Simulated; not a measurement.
# Ni2F4Mg2Tl2, r2SCAN: a self-consistent calculation at fixed positions

Program: an electronic-structure code (development build), plane waves with its own PAW datasets. The cell is a stack of two films. It was generated, and needn't be a real material.

## Input

Lengths are in Å, energies in eV and positions fractional. Keys for the starting density, mixing and convergence are left out.

```yaml
crystal:
  lattice:
    - [4.192759, -0.000365, -0.00041]
    - [0.000296, -3.394687, -0.00033]
    - [-0.001193, 0.001184, 12.158852]
  atoms:
    - { symbol: Ni, position: [0.596969, 0.365924, 0.028749] }
    - { symbol: Ni, position: [0.156108, 0.916507, 0.233529] }
    - { symbol: F, position: [0.921702, 0.385487, 0.159204] }
    - { symbol: F, position: [0.846801, 0.929684, 0.35731] }
    - { symbol: F, position: [0.35915, 0.356142, 0.324757] }
    - { symbol: F, position: [0.423922, 0.867458, 0.131072] }
    - { symbol: Mg, position: [0.02352, 0.964924, 0.627294] }
    - { symbol: Mg, position: [0.048899, 0.029682, 0.890991] }
    - { symbol: Tl, position: [0.578858, 0.49946, 0.485676] }
    - { symbol: Tl, position: [0.535847, 0.420054, 0.754805] }
kpoints:
  mp_grid: { grid: [4, 5, 2], shift: [0.5, 0.0, 0.0] }
magnetization:
  spin_polarized: false
scf:
  occupations: { method: fermi_dirac }
  lower_state_search: "off"
hamiltonian:
  pseudopotentials: { kind: paw }
  xc: r2scan
total_charge: -1
basis:
  ecutwfc: 500
```

## Result

- Free energy: -41688.6672 eV per cell, -4168.8667 eV per atom (its zero depends on the PAW datasets)
- Energy extrapolated to zero smearing: -41688.5509 eV per cell
- Valence electrons: 111
- k-points at the start of the run: 20
- Spin: not polarised

Electrons near each atom are the smooth valence density's integral over a sphere (radii in Å: Ni 1.38, F 0.96, Mg 1.40, Tl 1.40). The spheres may overlap, only waves up to 11 Å⁻¹ are summed, and the values aren't ionic charges.

| Atom | Electrons |
|---|---|
| Ni 1 | 17.18 |
| Ni 2 | 18.07 |
| F 3 | 6.71 |
| F 4 | 6.72 |
| F 5 | 6.73 |
| F 6 | 6.82 |
| Mg 7 | 8.88 |
| Mg 8 | 8.82 |
| Tl 9 | 11.31 |
| Tl 10 | 11.43 |

Long-wave Fourier components of the smooth valence density, as its integral over the cell times exp(-iG·r), in electrons:

| h k l | d, Å | Re | Im |
|---|---|---|---|
| 0 0 1 | 12.159 | 8.94 | -18.8 |
| 0 0 2 | 6.079 | -7.98 | -7.58 |
| 1 0 0 | 4.193 | -5.91 | -0.57 |
| 0 0 3 | 4.053 | 2.02 | 1.46 |
| 1 0 -1 | 3.964 | 5.27 | 4.38 |
| 1 0 1 | 3.963 | -14.7 | -2.77 |
| 1 0 -2 | 3.452 | -16.7 | 20.4 |
| 1 0 2 | 3.451 | -17.5 | 22.7 |
| 0 1 0 | 3.395 | 3.73 | -8.88 |
| 0 1 -1 | 3.270 | -7.79 | -3.82 |
| 0 1 1 | 3.269 | 4.83 | -17.5 |
| 0 0 4 | 3.040 | 7.06 | -1.38 |
| 0 1 -2 | 2.964 | -19.9 | -11.2 |
| 0 1 2 | 2.964 | -14.2 | -8.55 |

This state isn't known to be the ground state.
